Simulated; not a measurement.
# NiTi, PBE: a self-consistent calculation at fixed positions

Program: an electronic-structure code (development build), plane waves with its own PAW datasets. The cell is a known structure type with other elements put in, at an estimated volume. It was generated, and needn't be a real material.

## Input

Lengths are in Å, energies in eV and positions fractional. Keys for the starting density, mixing and convergence are left out.

```yaml
crystal:
  lattice:
    - [2.790803, 0.0, 0.0]
    - [0.0, 2.790803, 0.0]
    - [0.0, 0.0, 3.2879]
  atoms:
    - { symbol: Ni, position: [0.0, 0.0, 0.0] }
    - { symbol: Ti, position: [0.5, 0.5, 0.5] }
kpoints:
  mp_grid: { grid: [6, 6, 6], shift: [0.0, 0.0, 0.0] }
magnetization:
  spin_polarized: false
scf:
  occupations: { method: methfessel_paxton, width: 0.226 }
  lower_state_search: "off"
hamiltonian:
  pseudopotentials: { kind: paw }
  xc: pbe
basis:
  ecutwfc: 420
```

## Result

- Free energy: -8340.0598 eV per cell, -4170.0299 eV per atom (its zero depends on the PAW datasets)
- Energy extrapolated to zero smearing: -8340.0616 eV per cell
- Valence electrons: 30
- k-points at the start of the run: 40
- Spin: not polarised

Electrons near each atom are the smooth valence density's integral over a sphere (radii in Å: Ni 1.38, Ti 1.40). The spheres may overlap, only waves up to 11 Å⁻¹ are summed, and the values aren't ionic charges.

| Atom | Electrons |
|---|---|
| Ni 1 | 17.96 |
| Ti 2 | 11.29 |

Long-wave Fourier components of the smooth valence density, as its integral over the cell times exp(-iG·r), in electrons:

| h k l | d, Å | Re | Im |
|---|---|---|---|
| 0 0 1 | 3.288 | 6.37 | 0.00 |
| 0 1 0 | 2.791 | 6.28 | 0.00 |
| 1 0 0 | 2.791 | 6.28 | 0.00 |
| 0 1 1 | 2.128 | 16.1 | 0.00 |
| 0 1 -1 | 2.128 | 16.1 | 0.00 |
| 1 0 1 | 2.128 | 16.1 | 0.00 |
| 1 0 -1 | 2.128 | 16.1 | 0.00 |
| 1 1 0 | 1.973 | 15.0 | 0.00 |
| 1 -1 0 | 1.973 | 15.0 | 0.00 |
| 1 1 1 | 1.692 | 5.11 | 0.00 |
| 1 1 -1 | 1.692 | 5.11 | 0.00 |
| 1 -1 1 | 1.692 | 5.11 | 0.00 |
| 1 -1 -1 | 1.692 | 5.11 | 0.00 |
| 0 0 2 | 1.644 | 12.2 | 0.00 |

This state isn't known to be the ground state.
